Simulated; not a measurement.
# Gd2Cs2Cd2Se6Zn, PBE: a self-consistent calculation at fixed positions

Program: an electronic-structure code (development build), plane waves with its own PAW datasets. The cell is a crystal's, with a point defect. It was generated, and needn't be a real material.

## Input

Lengths are in Å, energies in eV and positions fractional. Keys for the starting density, mixing and convergence are left out.

```yaml
crystal:
  lattice:
    - [4.378193, 0.004215, 0.01796]
    - [2.181298, -7.909804, 0.234355]
    - [-0.046825, 0.317583, -11.330079]
  atoms:
    - { symbol: Gd, position: [0.996493, 0.990097, 0.999478] }
    - { symbol: Gd, position: [0.976531, 0.009015, 0.496621] }
    - { symbol: Cs, position: [0.754986, 0.518418, 0.755043] }
    - { symbol: Cs, position: [0.269026, 0.47943, 0.250297] }
    - { symbol: Cd, position: [0.440563, 0.085835, 0.750263] }
    - { symbol: Cd, position: [0.558572, 0.920812, 0.250322] }
    - { symbol: Se, position: [0.37568, 0.241338, 0.954531] }
    - { symbol: Se, position: [0.63689, 0.75416, 0.45273] }
    - { symbol: Se, position: [0.623509, 0.746029, 0.045194] }
    - { symbol: Se, position: [0.373131, 0.238718, 0.546804] }
    - { symbol: Se, position: [0.06251, 0.877253, 0.749402] }
    - { symbol: Se, position: [0.932748, 0.115987, 0.252098] }
    - { symbol: Zn, position: [0.230617, 0.550179, 0.949457] }
kpoints:
  mp_grid: { grid: [4, 3, 2], shift: [0.5, 0.5, 0.0] }
magnetization:
  spin_polarized: false
scf:
  occupations: { method: fermi_dirac }
  lower_state_search: "off"
hamiltonian:
  pseudopotentials: { kind: paw }
  xc: pbe
basis:
  ecutwfc: 420
```

## Result

- Free energy: -82648.6713 eV per cell, -6357.5901 eV per atom (its zero depends on the PAW datasets)
- Energy extrapolated to zero smearing: -82647.7721 eV per cell
- Valence electrons: 202
- k-points at the start of the run: 12
- Spin: not polarised

Electrons near each atom are the smooth valence density's integral over a sphere (radii in Å: Gd 1.40, Cs 1.40, Cd 1.40, Se 1.40, Zn 1.40). The spheres may overlap, only waves up to 11 Å⁻¹ are summed, and the values aren't ionic charges.

| Atom | Electrons |
|---|---|
| Gd 1 | 15.81 |
| Gd 2 | 15.78 |
| Cs 3 | 6.71 |
| Cs 4 | 6.69 |
| Cd 5 | 18.78 |
| Cd 6 | 18.79 |
| Se 7 | 15.11 |
| Se 8 | 14.98 |
| Se 9 | 15.03 |
| Se 10 | 15.03 |
| Se 11 | 15.04 |
| Se 12 | 15.10 |
| Zn 13 | 11.11 |

Long-wave Fourier components of the smooth valence density, as its integral over the cell times exp(-iG·r), in electrons:

| h k l | d, Å | Re | Im |
|---|---|---|---|
| 0 0 1 | 11.316 | 11.0 | 3.31 |
| 0 1 0 | 7.902 | 63.4 | 3.37 |
| 0 1 -1 | 6.658 | -23.2 | 9.01 |
| 0 1 1 | 6.314 | 0.80 | 1.31 |
| 0 0 2 | 5.658 | 10.0 | 8.03 |
| 0 1 -2 | 4.729 | -14.2 | 7.77 |
| 0 1 2 | 4.482 | -18.8 | -1.96 |
| 1 0 0 | 4.222 | -15.1 | -6.65 |
| 1 1 0 | 4.217 | -18.3 | 12.9 |
| 1 1 -1 | 3.982 | 19.6 | 8.47 |
| 1 0 1 | 3.965 | 26.0 | -10.2 |
| 0 2 0 | 3.951 | 9.00 | -9.11 |
| 1 0 -1 | 3.946 | -25.5 | -11.9 |
| 1 1 1 | 3.922 | -13.7 | 7.12 |

This state isn't known to be the ground state.
